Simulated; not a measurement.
# LaH2, a composed functional: a self-consistent calculation at fixed positions

Program: an electronic-structure code (development build), plane waves with its own PAW datasets. The cell matches entry 1538924 of the Crystallography Open Database, at 0.990 times its volume per atom.

## Input

Lengths are in Å, energies in eV and positions fractional. Keys for the starting density, mixing and convergence are left out.

```yaml
crystal:
  lattice:
    - [0.0, 2.813409, 2.813409]
    - [2.813409, 0.0, 2.813409]
    - [2.813409, 2.813409, 0.0]
  atoms:
    - { symbol: La, position: [0.0, 0.0, 0.0] }
    - { symbol: H, position: [0.25, 0.25, 0.25] }
    - { symbol: H, position: [0.75, 0.75, 0.75] }
kpoints:
  mp_grid: { grid: [6, 6, 6], shift: [0.0, 0.0, 0.0] }
magnetization:
  spin_polarized: false
scf:
  occupations: { method: tetrahedron }
  lower_state_search: "off"
hamiltonian:
  pseudopotentials: { kind: paw }
  xc: { exchange: { pbe: 0.55, rpbe: 0.45 }, correlation: vwn5 }
basis:
  ecutwfc: 420
```

## Result

- Free energy: -6354.9243 eV per cell, -2118.3081 eV per atom (its zero depends on the PAW datasets)
- Valence electrons: 13
- k-points at the start of the run: 16
- Spin: not polarised

Electrons near each atom are the smooth valence density's integral over a sphere (radii in Å: La 1.40, H 0.66). The spheres may overlap, only waves up to 11 Å⁻¹ are summed, and the values aren't ionic charges.

| Atom | Electrons |
|---|---|
| La 1 | 8.20 |
| H 2 | 0.71 |
| H 3 | 0.71 |

Long-wave Fourier components of the smooth valence density, as its integral over the cell times exp(-iG·r), in electrons:

| h k l | d, Å | Re | Im |
|---|---|---|---|
| 0 1 0 | 3.249 | 4.53 | 0.00 |
| 1 0 0 | 3.249 | 4.53 | 0.00 |
| 0 0 1 | 3.249 | 4.53 | 0.00 |
| 1 1 1 | 3.249 | 4.53 | 0.00 |
| 0 1 1 | 2.813 | 2.08 | 0.00 |
| 1 0 1 | 2.813 | 2.08 | 0.00 |
| 1 1 0 | 2.813 | 2.08 | 0.00 |
| 1 -1 0 | 1.989 | 2.48 | 0.00 |
| 0 1 -1 | 1.989 | 2.48 | 0.00 |
| 1 0 -1 | 1.989 | 2.48 | 0.00 |
| 1 1 2 | 1.989 | 2.48 | 0.00 |
| 1 2 1 | 1.989 | 2.48 | 0.00 |
| 2 1 1 | 1.989 | 2.48 | 0.00 |
| 1 -1 1 | 1.696 | 0.60 | 0.00 |

This state isn't known to be the ground state.
